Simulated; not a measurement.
# Os3Pd, HSE06: a self-consistent calculation at fixed positions

Program: an electronic-structure code (development build), plane waves with its own PAW datasets. The cell is a known structure type with other elements put in, at an estimated volume. It was generated, and needn't be a real material.

## Input

Lengths are in Å, energies in eV and positions fractional. Keys for the starting density, mixing and convergence are left out.

```yaml
crystal:
  lattice:
    - [3.99942883, 0.0, 0.0]
    - [0.0, 3.99942883, 0.0]
    - [0.0, 0.0, 3.99942883]
  atoms:
    - { symbol: Os, position: [0.0, 0.5, 0.5] }
    - { symbol: Os, position: [0.5, 0.0, 0.5] }
    - { symbol: Os, position: [0.5, 0.5, 0.0] }
    - { symbol: Pd, position: [0.0, 0.0, 0.0] }
kpoints:
  mp_grid: { grid: [3, 3, 3], shift: [0, 0, 0] }
magnetization:
  spin_polarized: false
scf:
  occupations: { method: fermi_dirac }
hamiltonian:
  pseudopotentials: { kind: paw }
  xc: hse06
basis:
  ecutwfc: 420
```

## Result

The hybrid ran on the mesh above. Its free energy and density were then corrected to a 5×5×5 mesh, by adding the change that a PBE run showed between the two meshes.

- Free energy: -41130.2547 eV per cell, -10282.5637 eV per atom (its zero depends on the PAW datasets)
- Valence electrons: 66
- k-points at the start of the run: 4
- Spin: not polarised

Electrons near each atom are the smooth valence density's integral over a sphere (radii in Å: Os 1.40, Pd 1.40). The spheres may overlap, only waves up to 11 Å⁻¹ are summed, and the values aren't ionic charges.

| Atom | Electrons |
|---|---|
| Os 1 | 14.67 |
| Os 2 | 14.67 |
| Os 3 | 14.67 |
| Pd 4 | 17.47 |

Long-wave Fourier components of the smooth valence density, as its integral over the cell times exp(-iG·r), in electrons:

| h k l | d, Å | Re | Im |
|---|---|---|---|
| 0 0 1 | 3.999 | 2.50 | 0.00 |
| 0 1 0 | 3.999 | 2.50 | 0.00 |
| 1 0 0 | 3.999 | 2.50 | 0.00 |
| 0 1 1 | 2.828 | 2.62 | 0.00 |
| 0 1 -1 | 2.828 | 2.62 | 0.00 |
| 1 0 1 | 2.828 | 2.62 | 0.00 |
| 1 0 -1 | 2.828 | 2.62 | 0.00 |
| 1 1 0 | 2.828 | 2.62 | 0.00 |
| 1 -1 0 | 2.828 | 2.62 | 0.00 |
| 1 1 1 | 2.309 | 28.1 | 0.00 |
| 1 1 -1 | 2.309 | 28.1 | 0.00 |
| 1 -1 1 | 2.309 | 28.1 | 0.00 |
| 1 -1 -1 | 2.309 | 28.1 | 0.00 |
| 0 0 2 | 2.000 | 22.5 | 0.00 |

This state isn't known to be the ground state.
